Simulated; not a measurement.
# PdCl4Sr2, r2SCAN with spin-orbit coupling: a self-consistent calculation at fixed positions

Program: an electronic-structure code (development build), plane waves with its own PAW datasets. The cell is a known structure type with other elements put in, then strained and with its atoms displaced. It was generated, and needn't be a real material.

## Input

Lengths are in Å, energies in eV and positions fractional. Keys for the starting density, mixing and convergence are left out.

```yaml
crystal:
  lattice:
    - [6.763656, 0.117047, 0.237002]
    - [0.117047, 6.696161, 0.057015]
    - [0.137831, 0.033158, 4.052257]
  atoms:
    - { symbol: Pd, position: [0.962854, 0.002458, 0.007268], spin: 1, spin_axis: [0.03399, 0.00818, 0.99939] }
    - { symbol: Cl, position: [0.229436, 0.25612, 0.947725] }
    - { symbol: Cl, position: [0.781751, 0.205875, 0.92459] }
    - { symbol: Cl, position: [0.767622, 0.761546, 0.011473] }
    - { symbol: Cl, position: [0.219954, 0.725665, 0.975076] }
    - { symbol: Sr, position: [0.492584, 0.9869, 0.530486] }
    - { symbol: Sr, position: [0.028643, 0.479077, 0.482254] }
kpoints:
  mp_grid: { grid: [3, 3, 5], shift: [0.0, 0.5, 0.0] }
magnetization:
  noncollinear: true
  spin_orbit: true
scf:
  occupations: { method: fermi_dirac }
hamiltonian:
  pseudopotentials: { kind: paw_fr }
  xc: r2scan
basis:
  ecutwfc: 500
```

## Result

- Free energy: -18421.6824 eV per cell, -2631.6689 eV per atom (its zero depends on the PAW datasets)
- Energy extrapolated to zero smearing: -18421.6510 eV per cell
- Valence electrons: 66
- k-points at the start of the run: 45
- Spin: spinor wavefunctions, with every site's spin moment under 0.01 μB

Electrons near each atom are the smooth valence density's integral over a sphere (radii in Å: Pd 1.40, Cl 1.28, Sr 1.40). The spheres may overlap, only waves up to 11 Å⁻¹ are summed, and the values aren't ionic charges.

| Atom | Electrons |
|---|---|
| Pd 1 | 18.36 |
| Cl 2 | 6.34 |
| Cl 3 | 7.12 |
| Cl 4 | 6.49 |
| Cl 5 | 6.32 |
| Sr 6 | 7.94 |
| Sr 7 | 8.00 |

Long-wave Fourier components of the smooth valence density, as its integral over the cell times exp(-iG·r), in electrons:

| h k l | d, Å | Re | Im |
|---|---|---|---|
| 1 0 0 | 6.749 | 19.7 | 2.07 |
| 0 1 0 | 6.693 | 17.3 | -0.55 |
| 1 1 0 | 4.835 | 0.95 | 5.45 |
| 1 -1 0 | 4.673 | 1.90 | 8.95 |
| 0 0 1 | 4.045 | 20.6 | 4.12 |
| 1 0 1 | 3.579 | 15.7 | 2.46 |
| 0 1 1 | 3.485 | 16.2 | 2.16 |
| 0 1 -1 | 3.439 | 10.5 | -0.60 |
| 2 0 0 | 3.374 | 5.89 | 4.21 |
| 1 0 -1 | 3.369 | 14.1 | 5.43 |
| 0 2 0 | 3.346 | 7.40 | -0.67 |
| 1 1 1 | 3.198 | 21.3 | 5.33 |
| 1 -1 1 | 3.116 | 20.8 | 0.98 |
| 2 1 0 | 3.055 | 11.2 | 7.67 |

This state isn't known to be the ground state.
